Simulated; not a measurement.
# Ge2CeAg2, r2SCAN with spin-orbit coupling: a self-consistent calculation at fixed positions

Program: an electronic-structure code (development build), plane waves with its own PAW datasets. The cell is a known structure type with other elements put in, then strained and with its atoms displaced. It was generated, and needn't be a real material.

## Input

Lengths are in Å, energies in eV and positions fractional. Keys for the starting density, mixing and convergence are left out.

```yaml
crystal:
  lattice:
    - [0.014234, 4.258025, 0.013355]
    - [4.373752, 0.014234, -0.002515]
    - [2.197144, 2.1194, -5.343639]
  atoms:
    - { symbol: Ge, position: [0.365521, 0.401138, 0.230452] }
    - { symbol: Ge, position: [0.626782, 0.63386, 0.752302] }
    - { symbol: Ce, position: [0.996114, 0.024219, 0.998656] }
    - { symbol: Ag, position: [0.7568, 0.270704, 0.501967] }
    - { symbol: Ag, position: [0.231725, 0.784135, 0.499598] }
kpoints:
  mp_grid: { grid: [5, 5, 4], shift: [0.5, 0.5, 0.5] }
magnetization:
  noncollinear: true
  spin_orbit: true
scf:
  occupations: { method: fermi_dirac }
hamiltonian:
  pseudopotentials: { kind: paw_fr }
  xc: r2scan
basis:
  ecutwfc: 500
```

## Result

- Free energy: -30369.7431 eV per cell, -6073.9486 eV per atom (its zero depends on the PAW datasets)
- Energy extrapolated to zero smearing: -30369.6318 eV per cell
- Valence electrons: 78
- k-points at the start of the run: 50
- Spin: spinor wavefunctions, with every site's spin moment under 0.01 μB

Electrons near each atom are the smooth valence density's integral over a sphere (radii in Å: Ge 1.40, Ce 1.40, Ag 1.40). The spheres may overlap, only waves up to 11 Å⁻¹ are summed, and the values aren't ionic charges.

| Atom | Electrons |
|---|---|
| Ge 1 | 13.15 |
| Ge 2 | 13.21 |
| Ce 3 | 9.23 |
| Ag 4 | 18.34 |
| Ag 5 | 18.33 |

Long-wave Fourier components of the smooth valence density, as its integral over the cell times exp(-iG·r), in electrons:

| h k l | d, Å | Re | Im |
|---|---|---|---|
| 0 0 1 | 5.349 | -22.8 | 0.32 |
| 0 1 1 | 4.050 | -10.4 | 0.11 |
| 0 1 0 | 4.047 | -8.69 | 0.59 |
| 1 0 0 | 3.965 | -6.23 | -0.12 |
| 1 0 1 | 3.948 | -13.2 | -1.21 |
| 1 1 1 | 3.061 | -1.25 | 2.45 |
| 1 -1 0 | 3.041 | -1.08 | -1.85 |
| 0 1 2 | 2.765 | 16.4 | -0.67 |
| 0 1 -1 | 2.762 | 13.9 | -2.29 |
| 1 0 -1 | 2.742 | 14.7 | -0.39 |
| 1 0 2 | 2.725 | 16.4 | 1.60 |
| 0 0 2 | 2.675 | 8.74 | -2.12 |
| 1 1 0 | 2.661 | 26.6 | -3.60 |
| 1 1 2 | 2.653 | 28.3 | -3.68 |

A later search on this cell and these settings reached a state 47 meV per atom lower, so the state above isn't the ground state. An open f shell has many self-consistent states, and a run often ends in a higher one.
